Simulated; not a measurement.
# Ho2Fe4, PBE +U: a self-consistent calculation at fixed positions

Program: an electronic-structure code (development build), plane waves with its own PAW datasets. The cell matches entry 2002984 of the Crystallography Open Database, at 1.005 times its volume per atom.

## Input

Lengths are in Å, energies in eV and positions fractional. Keys for the starting density, mixing and convergence are left out.

```yaml
crystal:
  lattice:
    - [0.0, 3.66081432, 3.66081432]
    - [3.66081432, 0.0, 3.66081432]
    - [3.66081432, 3.66081432, 0.0]
  atoms:
    - { symbol: Ho, position: [0.125, 0.125, 0.125] }
    - { symbol: Ho, position: [0.875, 0.875, 0.875] }
    - { symbol: Fe, position: [0.5, 0.5, 0.5] }
    - { symbol: Fe, position: [0.0, 0.5, 0.5] }
    - { symbol: Fe, position: [0.5, 0.5, 0.0] }
    - { symbol: Fe, position: [0.5, 0.0, 0.5] }
kpoints:
  mp_grid: { grid: [4, 4, 4], shift: [0.0, 0.0, 0.0] }
magnetization:
  spin_polarized: true
scf:
  occupations: { method: gaussian, width: 0.0357 }
hamiltonian:
  pseudopotentials: { kind: paw }
  xc: pbe
  hubbard:
    projectors: all-electron-ortho-atomic
    sites: [{ species: Ho, l: f, u_eff: 3.66 }]
basis:
  ecutwfc: 420
```

## Result

- Free energy: -40560.0084 eV per cell, -6760.0014 eV per atom (its zero depends on the PAW datasets)
- Energy extrapolated to zero smearing: -40560.0071 eV per cell
- Valence electrons: 106
- k-points at the start of the run: 36 (the crystal's symmetry wasn't imposed)
- Spin: collinear
- Total spin moment of the cell: about -1.1 μB

Electrons near each atom are the smooth valence density's integral over a sphere (radii in Å: Ho 1.40, Fe 1.40). The spheres may overlap, only waves up to 11 Å⁻¹ are summed, and the values aren't ionic charges. The spin moments are the program's own, from other spheres that don't overlap.

| Atom | Electrons | Spin moment, μB |
|---|---|---|
| Ho 1 | 18.96 | -4.32 |
| Ho 2 | 18.96 | -4.32 |
| Fe 3 | 15.69 | 2.09 |
| Fe 4 | 15.69 | 2.09 |
| Fe 5 | 15.69 | 2.08 |
| Fe 6 | 15.69 | 2.09 |

Long-wave Fourier components of the smooth valence density, as its integral over the cell times exp(-iG·r), in electrons:

| h k l | d, Å | Re | Im |
|---|---|---|---|
| 0 0 1 | 4.227 | -3.70 | 0.00 |
| 0 1 0 | 4.227 | -3.70 | 0.00 |
| 1 0 0 | 4.227 | -3.70 | 0.00 |
| 1 1 1 | 4.227 | 3.70 | 0.00 |
| 0 1 -1 | 2.589 | 23.9 | 0.00 |
| 1 0 -1 | 2.589 | 23.9 | 0.00 |
| 1 1 2 | 2.589 | -23.9 | 0.00 |
| 1 2 1 | 2.589 | -23.9 | 0.00 |
| 1 -1 0 | 2.589 | 23.9 | 0.00 |
| 2 1 1 | 2.589 | -23.9 | 0.00 |
| 0 1 2 | 2.208 | -32.9 | 0.00 |
| 0 2 1 | 2.208 | -32.9 | 0.00 |
| 1 0 2 | 2.208 | -32.9 | 0.00 |
| 1 1 -1 | 2.208 | 32.9 | 0.00 |

This state isn't known to be the ground state. An open f shell has many self-consistent states, and a run often ends in a higher one.
